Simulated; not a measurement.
# TmS2Rb, revPBE: a self-consistent calculation at fixed positions

Program: an electronic-structure code (development build), plane waves with its own PAW datasets. The cell is a known structure type with other elements put in, then strained and with its atoms displaced. It was generated, and needn't be a real material.

## Input

Lengths are in Å, energies in eV and positions fractional. Keys for the starting density, mixing and convergence are left out.

```yaml
crystal:
  lattice:
    - [4.061065, 0.019409, -0.008006]
    - [-2.013724, 3.494317, -0.002499]
    - [-0.026321, -2.350185, 7.5717]
  atoms:
    - { symbol: Tm, position: [0.552633, 0.017768, 0.480987] }
    - { symbol: S, position: [0.2061, 0.45608, 0.661144] }
    - { symbol: S, position: [0.782322, 0.584597, 0.344208] }
    - { symbol: Rb, position: [0.984995, 0.994142, 0.012659] }
kpoints:
  mp_grid: { grid: [5, 5, 3], shift: [0.0, 0.0, 0.5] }
magnetization:
  spin_polarized: false
scf:
  occupations: { method: fermi_dirac, width: 0.0885 }
  lower_state_search: "off"
hamiltonian:
  pseudopotentials: { kind: paw }
  xc: revpbe
basis:
  ecutwfc: 420
```

## Result

- Free energy: -18006.5015 eV per cell, -4501.6254 eV per atom (its zero depends on the PAW datasets)
- Energy extrapolated to zero smearing: -18006.3393 eV per cell
- Valence electrons: 44
- k-points at the start of the run: 38
- Spin: not polarised

Electrons near each atom are the smooth valence density's integral over a sphere (radii in Å: Tm 1.40, S 1.32, Rb 1.40). The spheres may overlap, only waves up to 11 Å⁻¹ are summed, and the values aren't ionic charges.

| Atom | Electrons |
|---|---|
| Tm 1 | 21.06 |
| S 2 | 5.38 |
| S 3 | 5.53 |
| Rb 4 | 7.48 |

Long-wave Fourier components of the smooth valence density, as its integral over the cell times exp(-iG·r), in electrons:

| h k l | d, Å | Re | Im |
|---|---|---|---|
| 0 0 1 | 7.567 | -19.4 | -3.01 |
| 0 0 2 | 3.784 | 19.2 | 3.46 |
| 1 0 0 | 3.484 | -9.51 | 6.09 |
| 0 1 -1 | 3.465 | -10.4 | 4.31 |
| 1 -1 0 | 3.459 | -10.5 | 4.13 |
| 1 0 -1 | 3.374 | 13.7 | -6.82 |
| 0 1 0 | 3.345 | 15.5 | -0.94 |
| 1 -1 1 | 3.342 | 15.5 | -2.66 |
| 1 0 1 | 2.989 | 23.2 | -3.16 |
| 0 1 -2 | 2.986 | 22.8 | -4.95 |
| 1 -1 -1 | 2.981 | 22.8 | -3.91 |
| 1 0 -2 | 2.793 | -5.37 | 9.38 |
| 1 -1 2 | 2.769 | -7.52 | -0.13 |
| 0 1 1 | 2.769 | -7.50 | -0.80 |

This state isn't known to be the ground state.
